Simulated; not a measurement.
# Sb4Rh8, a composed functional: a self-consistent calculation at fixed positions

Program: an electronic-structure code (development build), plane waves with its own PAW datasets. The cell is strained, with displaced atoms. It was generated, and needn't be a real material.

## Input

Lengths are in Å, energies in eV and positions fractional. Keys for the starting density, mixing and convergence are left out.

```yaml
crystal:
  lattice:
    - [5.807271, 0.041134, -0.00896]
    - [0.029983, 4.202493, 0.052271]
    - [-0.012416, 0.099379, 7.942874]
  atoms:
    - { symbol: Sb, position: [0.275543, 0.251903, 0.114239] }
    - { symbol: Sb, position: [0.206151, 0.741521, 0.585532] }
    - { symbol: Sb, position: [0.789475, 0.261313, 0.394811] }
    - { symbol: Sb, position: [0.739998, 0.749723, 0.892555] }
    - { symbol: Rh, position: [0.921205, 0.258783, 0.74089] }
    - { symbol: Rh, position: [0.509978, 0.757448, 0.230009] }
    - { symbol: Rh, position: [0.456464, 0.238636, 0.799434] }
    - { symbol: Rh, position: [0.060337, 0.755402, 0.313169] }
    - { symbol: Rh, position: [0.81348, 0.257759, 0.051569] }
    - { symbol: Rh, position: [0.659523, 0.726582, 0.557665] }
    - { symbol: Rh, position: [0.347357, 0.245252, 0.418662] }
    - { symbol: Rh, position: [0.180172, 0.733572, 0.94506] }
kpoints:
  mp_grid: { grid: [3, 4, 3], shift: [0.0, 0.5, 0.5] }
magnetization:
  spin_polarized: false
scf:
  occupations: { method: fermi_dirac }
  lower_state_search: "off"
hamiltonian:
  pseudopotentials: { kind: paw }
  xc: { exchange: { rpw86: 0.53, rpbe: 0.47 }, correlation: pbesol }
basis:
  ecutwfc: 420
```

## Result

- Free energy: -77604.6643 eV per cell, -6467.0554 eV per atom (its zero depends on the PAW datasets)
- Energy extrapolated to zero smearing: -77604.5197 eV per cell
- Valence electrons: 196
- k-points at the start of the run: 18
- Spin: not polarised

Electrons near each atom are the smooth valence density's integral over a sphere (radii in Å: Sb 1.40, Rh 1.40). The spheres may overlap, only waves up to 11 Å⁻¹ are summed, and the values aren't ionic charges.

| Atom | Electrons |
|---|---|
| Sb 1 | 13.52 |
| Sb 2 | 13.44 |
| Sb 3 | 13.39 |
| Sb 4 | 13.52 |
| Rh 5 | 16.39 |
| Rh 6 | 16.37 |
| Rh 7 | 16.25 |
| Rh 8 | 16.56 |
| Rh 9 | 16.55 |
| Rh 10 | 16.47 |
| Rh 11 | 16.64 |
| Rh 12 | 16.45 |

Long-wave Fourier components of the smooth valence density, as its integral over the cell times exp(-iG·r), in electrons:

| h k l | d, Å | Re | Im |
|---|---|---|---|
| 0 0 1 | 7.941 | -0.46 | -3.08 |
| 1 0 0 | 5.807 | -3.02 | -0.71 |
| 1 0 -1 | 4.695 | 16.7 | -2.53 |
| 1 0 1 | 4.680 | -4.30 | 4.48 |
| 0 1 0 | 4.201 | -3.84 | -0.15 |
| 0 0 2 | 3.970 | 3.37 | 15.8 |
| 0 1 1 | 3.752 | 5.48 | -9.34 |
| 0 1 -1 | 3.676 | -3.94 | -5.95 |
| 1 1 0 | 3.427 | 5.67 | 0.37 |
| 1 -1 0 | 3.381 | -9.38 | -4.19 |
| 1 0 -2 | 3.283 | 5.57 | -1.81 |
| 1 0 2 | 3.272 | 1.11 | 3.59 |
| 1 1 1 | 3.168 | 1.64 | 0.39 |
| 1 -1 -1 | 3.136 | -6.50 | 3.88 |

This state isn't known to be the ground state.
